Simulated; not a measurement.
# P2Cu3K3, PBE: a self-consistent calculation at fixed positions

Program: an electronic-structure code (development build), plane waves with its own PAW datasets. The cell is strained, with displaced atoms. It was generated, and needn't be a real material.

## Input

Lengths are in Å, energies in eV and positions fractional. Keys for the starting density, mixing and convergence are left out.

```yaml
crystal:
  lattice:
    - [2.895702, 5.010725, -0.001403]
    - [-2.881643, 5.002608, -0.000992]
    - [-0.005164, -3.339384, 6.698217]
  atoms:
    - { symbol: P, position: [0.748737, 0.787444, 0.248624] }
    - { symbol: P, position: [0.249887, 0.283128, 0.786351] }
    - { symbol: Cu, position: [0.522755, 0.519598, 0.989407] }
    - { symbol: Cu, position: [0.968559, 0.504063, 0.989588] }
    - { symbol: Cu, position: [0.461471, 0.023094, 0.977487] }
    - { symbol: K, position: [0.443763, 0.510436, 0.493139] }
    - { symbol: K, position: [0.104128, 0.024312, 0.268325] }
    - { symbol: K, position: [0.914723, 0.91847, 0.755748] }
kpoints:
  mp_grid: { grid: [4, 4, 3], shift: [0.0, 0.0, 0.0] }
magnetization:
  spin_polarized: false
scf:
  occupations: { method: fermi_dirac }
  lower_state_search: "off"
hamiltonian:
  pseudopotentials: { kind: paw }
  xc: pbe
basis:
  ecutwfc: 420
```

## Result

- Free energy: -26002.3277 eV per cell, -3250.2910 eV per atom (its zero depends on the PAW datasets)
- Energy extrapolated to zero smearing: -26002.3270 eV per cell
- Valence electrons: 94
- k-points at the start of the run: 26
- Spin: not polarised

Electrons near each atom are the smooth valence density's integral over a sphere (radii in Å: P 1.39, Cu 1.40, K 1.40). The spheres may overlap, only waves up to 11 Å⁻¹ are summed, and the values aren't ionic charges.

| Atom | Electrons |
|---|---|
| P 1 | 4.49 |
| P 2 | 4.84 |
| Cu 3 | 18.53 |
| Cu 4 | 18.64 |
| Cu 5 | 18.68 |
| K 6 | 7.83 |
| K 7 | 7.89 |
| K 8 | 7.90 |

Long-wave Fourier components of the smooth valence density, as its integral over the cell times exp(-iG·r), in electrons:

| h k l | d, Å | Re | Im |
|---|---|---|---|
| 0 0 1 | 6.697 | 46.2 | 4.47 |
| 1 0 0 | 4.861 | -11.7 | -1.36 |
| 1 1 -1 | 4.859 | -14.9 | -6.09 |
| 0 1 0 | 4.850 | -11.0 | 2.82 |
| 1 0 -1 | 4.484 | -9.73 | 5.38 |
| 1 1 0 | 4.480 | -9.29 | -4.61 |
| 0 1 -1 | 4.475 | -13.3 | 0.94 |
| 1 1 -2 | 3.547 | -13.4 | -4.70 |
| 1 0 1 | 3.547 | -11.5 | 1.99 |
| 0 1 1 | 3.543 | -9.29 | -1.99 |
| 0 0 2 | 3.349 | 35.0 | 11.4 |
| 1 0 -2 | 3.135 | -29.2 | 3.23 |
| 1 1 1 | 3.133 | -28.2 | -11.9 |
| 0 1 -2 | 3.132 | -31.2 | -2.64 |

This state isn't known to be the ground state.
